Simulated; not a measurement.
# B2Ni3Sb, r2SCAN: a self-consistent calculation at fixed positions

Program: an electronic-structure code (development build), plane waves with its own PAW datasets. The cell is a known structure type with other elements put in, then strained and with its atoms displaced. It was generated, and needn't be a real material.

## Input

Lengths are in Å, energies in eV and positions fractional. Keys for the starting density, mixing and convergence are left out.

```yaml
crystal:
  lattice:
    - [5.357795, 0.012262, 0.026985]
    - [-2.668278, 4.648273, 0.026328]
    - [0.015157, 0.025827, 3.025757]
  atoms:
    - { symbol: B, position: [0.30654, 0.660051, 0.96541] }
    - { symbol: B, position: [0.665238, 0.311774, 0.96493] }
    - { symbol: Ni, position: [0.491798, 0.026158, 0.429434] }
    - { symbol: Ni, position: [0.522426, 0.521878, 0.50886] }
    - { symbol: Ni, position: [0.070619, 0.549906, 0.547692] }
    - { symbol: Sb, position: [0.003853, 0.987652, 0.984304] }
kpoints:
  mp_grid: { grid: [4, 4, 6], shift: [0.5, 0.5, 0.5] }
magnetization:
  spin_polarized: false
scf:
  occupations: { method: fermi_dirac }
  lower_state_search: "off"
hamiltonian:
  pseudopotentials: { kind: paw }
  xc: r2scan
basis:
  ecutwfc: 500
```

## Result

- Free energy: -24346.0927 eV per cell, -4057.6821 eV per atom (its zero depends on the PAW datasets)
- Energy extrapolated to zero smearing: -24346.0422 eV per cell
- Valence electrons: 75
- k-points at the start of the run: 48
- Spin: not polarised

Electrons near each atom are the smooth valence density's integral over a sphere (radii in Å: B 1.15, Ni 1.38, Sb 1.40). The spheres may overlap, only waves up to 11 Å⁻¹ are summed, and the values aren't ionic charges.

| Atom | Electrons |
|---|---|
| B 1 | 3.20 |
| B 2 | 2.73 |
| Ni 3 | 18.02 |
| Ni 4 | 17.77 |
| Ni 5 | 18.25 |
| Sb 6 | 12.94 |

Long-wave Fourier components of the smooth valence density, as its integral over the cell times exp(-iG·r), in electrons:

| h k l | d, Å | Re | Im |
|---|---|---|---|
| 0 1 0 | 4.654 | -5.53 | 5.19 |
| 1 0 0 | 4.652 | -7.48 | -5.89 |
| 1 -1 0 | 4.634 | -6.39 | -2.56 |
| 0 0 1 | 3.025 | -27.6 | 0.46 |
| 1 1 0 | 2.690 | 0.45 | 7.73 |
| 1 -2 0 | 2.680 | -2.02 | -5.80 |
| 2 -1 0 | 2.679 | -1.04 | 11.5 |
| 0 1 1 | 2.557 | 17.1 | -12.1 |
| 1 0 1 | 2.556 | 20.9 | 12.3 |
| 1 -1 1 | 2.534 | 15.1 | 2.91 |
| 1 -1 -1 | 2.533 | 18.2 | -2.56 |
| 0 1 -1 | 2.517 | 21.3 | 5.97 |
| 1 0 -1 | 2.517 | 18.1 | -4.87 |
| 0 2 0 | 2.327 | 37.9 | -13.1 |

This state isn't known to be the ground state.
